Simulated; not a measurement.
# O2BrH, r2SCAN: a self-consistent calculation at fixed positions

Program: an electronic-structure code (development build), plane waves with its own PAW datasets. The system is an isolated atom, molecule or cluster in a periodic box.

## Input

Lengths are in Å, energies in eV and positions fractional. Keys for the starting density, mixing and convergence are left out.

```yaml
crystal:
  lattice:
    - [11.916416, 0.0, 0.0]
    - [0.0, 10.305402, 0.0]
    - [0.0, 0.0, 11.141145]
  atoms:
    - { symbol: O, position: [0.460835709, 0.474316733, 0.422708469] }
    - { symbol: O, position: [0.571503514, 0.461479628, 0.456006391] }
    - { symbol: Br, position: [0.395207459, 0.456989091, 0.577291531] }
    - { symbol: H, position: [0.604792541, 0.543010909, 0.441506071] }
kpoints:
  mp_grid: { grid: [1, 1, 1], shift: [0.0, 0.0, 0.0] }
magnetization:
  spin_polarized: false
scf:
  occupations: { method: fermi_dirac, width: 0.011 }
  lower_state_search: "off"
hamiltonian:
  pseudopotentials: { kind: paw }
  xc: r2scan
basis:
  ecutwfc: 500
```

## Result

- Free energy: -3940.2527 eV per cell, -985.0632 eV per atom (its zero depends on the PAW datasets)
- Energy extrapolated to zero smearing: -3940.2527 eV per cell
- Valence electrons: 20
- k-points at the start of the run: 1
- Spin: not polarised

Electrons near each atom are the smooth valence density's integral over a sphere (radii in Å: O 0.95, Br 1.40, H 0.66). The spheres may overlap, only waves up to 11 Å⁻¹ are summed, and the values aren't ionic charges.

| Atom | Electrons |
|---|---|
| O 1 | 5.71 |
| O 2 | 5.98 |
| Br 3 | 6.11 |
| H 4 | 1.12 |

Long-wave Fourier components of the smooth valence density, as its integral over the cell times exp(-iG·r), in electrons:

| h k l | d, Å | Re | Im |
|---|---|---|---|
| 1 0 0 | 11.916 | -17.0 | -2.41 |
| 0 0 1 | 11.141 | -17.5 | -1.60 |
| 0 1 0 | 10.305 | -18.5 | -3.94 |
| 1 0 1 | 8.138 | 16.8 | 3.72 |
| 1 0 -1 | 8.138 | 12.9 | -0.22 |
| 1 1 0 | 7.795 | 15.1 | 5.38 |
| 1 -1 0 | 7.795 | 16.4 | -1.24 |
| 0 1 1 | 7.565 | 16.2 | 5.16 |
| 0 1 -1 | 7.565 | 16.2 | 1.74 |
| 1 1 1 | 6.387 | -14.9 | -6.85 |
| 1 1 -1 | 6.387 | -11.8 | -1.93 |
| 1 -1 1 | 6.387 | -16.2 | -0.15 |
| 1 -1 -1 | 6.387 | -12.5 | 2.97 |
| 2 0 0 | 5.958 | 9.92 | 2.85 |

This state isn't known to be the ground state.
